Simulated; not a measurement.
# Mo2Hg4, revPBE: a self-consistent calculation at fixed positions

Program: an electronic-structure code (development build), plane waves with its own PAW datasets. The cell is a known structure type with other elements put in, then strained and with its atoms displaced. It was generated, and needn't be a real material.

## Input

Lengths are in Å, energies in eV and positions fractional. Keys for the starting density, mixing and convergence are left out.

```yaml
crystal:
  lattice:
    - [-3.112249, 2.990784, 2.604904]
    - [3.062381, -3.026101, 2.587894]
    - [3.136835, 3.050687, -2.64619]
  atoms:
    - { symbol: Mo, position: [0.240536, 0.244618, 0.989133] }
    - { symbol: Mo, position: [0.779435, 0.785328, 0.037128] }
    - { symbol: Hg, position: [0.637282, 0.160414, 0.804274] }
    - { symbol: Hg, position: [0.16747, 0.337108, 0.504015] }
    - { symbol: Hg, position: [0.33104, 0.822921, 0.18099] }
    - { symbol: Hg, position: [0.872618, 0.672208, 0.509994] }
kpoints:
  mp_grid: { grid: [5, 5, 4], shift: [0.5, 0.5, 0.5] }
magnetization:
  spin_polarized: false
scf:
  occupations: { method: fermi_dirac }
  lower_state_search: "off"
hamiltonian:
  pseudopotentials: { kind: paw }
  xc: revpbe
basis:
  ecutwfc: 420
```

## Result

- Free energy: -65208.9663 eV per cell, -10868.1611 eV per atom (its zero depends on the PAW datasets)
- Energy extrapolated to zero smearing: -65208.8899 eV per cell
- Valence electrons: 108
- k-points at the start of the run: 50
- Spin: not polarised

Electrons near each atom are the smooth valence density's integral over a sphere (radii in Å: Mo 1.40, Hg 1.40). The spheres may overlap, only waves up to 11 Å⁻¹ are summed, and the values aren't ionic charges.

| Atom | Electrons |
|---|---|
| Mo 1 | 13.24 |
| Mo 2 | 13.26 |
| Hg 3 | 18.99 |
| Hg 4 | 19.07 |
| Hg 5 | 19.05 |
| Hg 6 | 19.00 |

Long-wave Fourier components of the smooth valence density, as its integral over the cell times exp(-iG·r), in electrons:

| h k l | d, Å | Re | Im |
|---|---|---|---|
| 0 0 1 | 4.343 | 0.97 | 0.22 |
| 1 -1 0 | 4.309 | 1.94 | -2.01 |
| 1 0 -1 | 4.018 | -1.79 | 2.31 |
| 0 1 -1 | 3.964 | -3.81 | 0.11 |
| 0 1 0 | 3.943 | 2.29 | 0.96 |
| 1 0 0 | 3.911 | 3.19 | -4.09 |
| 1 -1 -1 | 3.099 | -6.80 | 2.34 |
| 1 -1 1 | 3.021 | -1.09 | -0.13 |
| 1 1 -1 | 2.596 | 30.2 | 0.86 |
| 1 0 -2 | 2.465 | 29.7 | -0.51 |
| 2 -1 -1 | 2.440 | -29.2 | 2.57 |
| 0 1 -2 | 2.433 | -32.1 | 0.02 |
| 1 -2 0 | 2.419 | -26.4 | 1.57 |
| 0 1 1 | 2.418 | 32.7 | 0.68 |

This state isn't known to be the ground state.
